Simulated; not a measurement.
# ZnGa2, a composed functional: a self-consistent calculation at fixed positions

Program: an electronic-structure code (development build), plane waves with its own PAW datasets. The cell is a known structure type with other elements put in, then strained and with its atoms displaced. It was generated, and needn't be a real material.

## Input

Lengths are in Å, energies in eV and positions fractional. Keys for the starting density, mixing and convergence are left out.

```yaml
crystal:
  lattice:
    - [1.976951, 3.501869, 0.03717]
    - [-1.869843, 3.440031, 0.046073]
    - [-0.008911, 0.048106, 3.896425]
  atoms:
    - { symbol: Zn, position: [0.006933, 0.987194, 0.997806] }
    - { symbol: Ga, position: [0.322257, 0.340774, 0.499889] }
    - { symbol: Ga, position: [0.677037, 0.659234, 0.493207] }
kpoints:
  mp_grid: { grid: [5, 5, 5], shift: [0.0, 0.5, 0.0] }
magnetization:
  spin_polarized: false
scf:
  occupations: { method: fermi_dirac }
  lower_state_search: "off"
hamiltonian:
  pseudopotentials: { kind: paw }
  xc: { exchange: { b88: 0.62, rpw86: 0.38 }, correlation: vwn5 }
basis:
  ecutwfc: 420
```

## Result

- Free energy: -11038.8254 eV per cell, -3679.6085 eV per atom (its zero depends on the PAW datasets)
- Energy extrapolated to zero smearing: -11038.8084 eV per cell
- Valence electrons: 38
- k-points at the start of the run: 63
- Spin: not polarised

Electrons near each atom are the smooth valence density's integral over a sphere (radii in Å: Zn 1.40, Ga 1.40). The spheres may overlap, only waves up to 11 Å⁻¹ are summed, and the values aren't ionic charges.

| Atom | Electrons |
|---|---|
| Zn 1 | 11.07 |
| Ga 2 | 12.45 |
| Ga 3 | 12.44 |

Long-wave Fourier components of the smooth valence density, as its integral over the cell times exp(-iG·r), in electrons:

| h k l | d, Å | Re | Im |
|---|---|---|---|
| 0 0 1 | 3.896 | -11.1 | -0.32 |
| 1 1 0 | 3.469 | -1.08 | 0.32 |
| 1 0 0 | 3.409 | 0.45 | -0.41 |
| 0 1 0 | 3.319 | -1.50 | 0.72 |
| 1 1 1 | 2.623 | 16.2 | 0.60 |
| 1 0 1 | 2.575 | 15.4 | -0.05 |
| 1 1 -1 | 2.560 | 16.6 | 0.01 |
| 1 0 -1 | 2.556 | 14.7 | -0.58 |
| 0 1 1 | 2.547 | 16.8 | 0.92 |
| 0 1 -1 | 2.506 | 16.1 | 0.32 |
| 2 1 0 | 2.010 | 20.1 | 0.02 |
| 1 2 0 | 1.955 | 19.7 | 0.77 |
| 0 0 2 | 1.948 | 19.9 | 0.77 |
| 1 -1 0 | 1.923 | 19.3 | -0.74 |

This state isn't known to be the ground state.
